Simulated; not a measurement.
# As4H12Hg, PBE: a self-consistent calculation at fixed positions

Program: an electronic-structure code (development build), plane waves with its own PAW datasets. The cell is a crystal's, with a point defect. It was generated, and needn't be a real material.

## Input

Lengths are in Å, energies in eV and positions fractional. Keys for the starting density, mixing and convergence are left out.

```yaml
crystal:
  lattice:
    - [6.450889, 0.172334, -0.376074]
    - [0.172334, 6.705689, -0.130783]
    - [-0.376074, -0.130783, 6.531523]
  atoms:
    - { symbol: As, position: [0.249873, 0.248589, 0.256047] }
    - { symbol: As, position: [0.242574, 0.743747, 0.746128] }
    - { symbol: As, position: [0.748518, 0.74326, 0.247587] }
    - { symbol: As, position: [0.745843, 0.248373, 0.743784] }
    - { symbol: H, position: [0.182702, 0.506242, 0.001772] }
    - { symbol: H, position: [0.992081, 0.673042, 0.492744] }
    - { symbol: H, position: [0.814666, 0.500663, 0.999855] }
    - { symbol: H, position: [0.003077, 0.310806, 0.508584] }
    - { symbol: H, position: [0.001415, 0.181833, 0.498671] }
    - { symbol: H, position: [0.49909, 0.002208, 0.687414] }
    - { symbol: H, position: [0.005524, 0.810605, 0.500483] }
    - { symbol: H, position: [0.495181, 0.000928, 0.31715] }
    - { symbol: H, position: [0.313056, 0.506901, 0.998761] }
    - { symbol: H, position: [0.497361, 0.003761, 0.183269] }
    - { symbol: H, position: [0.687385, 0.501277, 0.005884] }
    - { symbol: H, position: [0.499294, 0.005509, 0.822103] }
    - { symbol: Hg, position: [0.24249, 0.282443, 0.756367] }
kpoints:
  mp_grid: { grid: [3, 3, 3], shift: [0.5, 0.5, 0.5] }
magnetization:
  spin_polarized: false
scf:
  occupations: { method: methfessel_paxton, width: 0.234 }
  lower_state_search: "off"
hamiltonian:
  pseudopotentials: { kind: paw }
  xc: pbe
basis:
  ecutwfc: 420
```

## Result

- Free energy: -33413.4842 eV per cell, -1965.4991 eV per atom (its zero depends on the PAW datasets)
- Energy extrapolated to zero smearing: -33413.4821 eV per cell
- Valence electrons: 92
- k-points at the start of the run: 14
- Spin: not polarised

Electrons near each atom are the smooth valence density's integral over a sphere (radii in Å: As 1.40, H 0.66, Hg 1.40). The spheres may overlap, only waves up to 11 Å⁻¹ are summed, and the values aren't ionic charges.

| Atom | Electrons |
|---|---|
| As 1 | 13.54 |
| As 2 | 13.59 |
| As 3 | 13.59 |
| As 4 | 13.54 |
| H 5 | 0.70 |
| H 6 | 0.63 |
| H 7 | 0.70 |
| H 8 | 0.69 |
| H 9 | 0.68 |
| H 10 | 0.66 |
| H 11 | 0.63 |
| H 12 | 0.66 |
| H 13 | 0.70 |
| H 14 | 0.66 |
| H 15 | 0.70 |
| H 16 | 0.66 |
| Hg 17 | 18.52 |

Long-wave Fourier components of the smooth valence density, as its integral over the cell times exp(-iG·r), in electrons:

| h k l | d, Å | Re | Im |
|---|---|---|---|
| 0 1 0 | 6.696 | -4.54 | -17.6 |
| 0 0 1 | 6.495 | -0.40 | 17.8 |
| 1 0 0 | 6.413 | 1.03 | -17.8 |
| 1 0 -1 | 4.848 | -19.4 | -1.30 |
| 1 1 0 | 4.749 | -19.2 | 3.27 |
| 0 1 -1 | 4.746 | -19.1 | 3.51 |
| 0 1 1 | 4.583 | 12.8 | -2.84 |
| 1 -1 0 | 4.522 | 12.4 | 3.08 |
| 1 0 1 | 4.324 | 12.8 | 0.92 |
| 1 1 -1 | 4.050 | 3.50 | -31.5 |
| 1 -1 -1 | 3.814 | 4.90 | 31.5 |
| 1 1 1 | 3.648 | -5.29 | 30.5 |
| 1 -1 1 | 3.616 | -2.92 | -30.4 |
| 0 2 0 | 3.348 | -51.6 | 2.86 |

This state isn't known to be the ground state.
